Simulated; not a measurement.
# P2Co2Nb8, a composed functional: a self-consistent calculation at fixed positions

Program: an electronic-structure code (development build), plane waves with its own PAW datasets. The cell is a slab in vacuum. It was generated, and needn't be a real material.

## Input

Lengths are in Å, energies in eV and positions fractional. Keys for the starting density, mixing and convergence are left out.

```yaml
crystal:
  lattice:
    - [6.179628, 0.0, 0.0]
    - [-0.001062, 5.027387, 0.0]
    - [0.0, 0.0, 18.954307]
  atoms:
    - { symbol: P, position: [0.470611, 0.234953, 0.185525] }
    - { symbol: P, position: [0.526033, 0.808051, 0.175] }
    - { symbol: Co, position: [0.988062, 0.268781, 0.030273] }
    - { symbol: Co, position: [0.034782, 0.786152, 0.006787] }
    - { symbol: Nb, position: [0.151521, 0.045543, 0.13483] }
    - { symbol: Nb, position: [0.353112, 0.971795, 0.295553] }
    - { symbol: Nb, position: [0.799657, 0.998142, 0.246892] }
    - { symbol: Nb, position: [0.672497, 0.957751, 0.074919] }
    - { symbol: Nb, position: [0.132552, 0.515255, 0.223436] }
    - { symbol: Nb, position: [0.37948, 0.500405, 0.074696] }
    - { symbol: Nb, position: [0.855612, 0.499896, 0.129411] }
    - { symbol: Nb, position: [0.679554, 0.526059, 0.282926] }
kpoints:
  mp_grid: { grid: [3, 4, 1], shift: [0.5, 0.0, 0.0] }
magnetization:
  spin_polarized: false
scf:
  occupations: { method: fermi_dirac, width: 0.1218 }
  lower_state_search: "off"
hamiltonian:
  pseudopotentials: { kind: paw }
  xc:
    exchange: { pbe: { weight: 1.0, kappa: 0.937, mu: 0.2406 } }
    correlation: pbe
basis:
  ecutwfc: 420
```

## Result

- Free energy: -48328.4681 eV per cell, -4027.3723 eV per atom (its zero depends on the PAW datasets)
- Energy extrapolated to zero smearing: -48328.0659 eV per cell
- Valence electrons: 148
- k-points at the start of the run: 7
- Spin: not polarised

Electrons near each atom are the smooth valence density's integral over a sphere (radii in Å: P 1.39, Co 1.39, Nb 1.40). The spheres may overlap, only waves up to 11 Å⁻¹ are summed, and the values aren't ionic charges.

| Atom | Electrons |
|---|---|
| P 1 | 5.30 |
| P 2 | 5.54 |
| Co 3 | 16.75 |
| Co 4 | 16.31 |
| Nb 5 | 11.45 |
| Nb 6 | 11.18 |
| Nb 7 | 11.50 |
| Nb 8 | 11.52 |
| Nb 9 | 11.41 |
| Nb 10 | 11.24 |
| Nb 11 | 11.57 |
| Nb 12 | 11.35 |

Long-wave Fourier components of the smooth valence density, as its integral over the cell times exp(-iG·r), in electrons:

| h k l | d, Å | Re | Im |
|---|---|---|---|
| 0 0 1 | 18.954 | 73.7 | -93.2 |
| 0 0 2 | 9.477 | -6.77 | -51.1 |
| 0 0 3 | 6.318 | 15.8 | -6.74 |
| 1 0 0 | 6.180 | 22.9 | 3.16 |
| 1 0 1 | 5.875 | 32.8 | -1.39 |
| 1 0 -1 | 5.875 | 24.2 | -0.72 |
| 1 0 2 | 5.176 | 24.7 | -15.9 |
| 1 0 -2 | 5.176 | 24.6 | 6.81 |
| 0 1 0 | 5.027 | 2.37 | 3.82 |
| 0 1 1 | 4.859 | 0.34 | -1.01 |
| 0 1 -1 | 4.859 | -1.65 | 0.76 |
| 0 0 4 | 4.739 | 27.3 | -30.8 |
| 0 1 2 | 4.441 | -5.67 | 2.94 |
| 0 1 -2 | 4.441 | 6.06 | -4.74 |

This state isn't known to be the ground state.
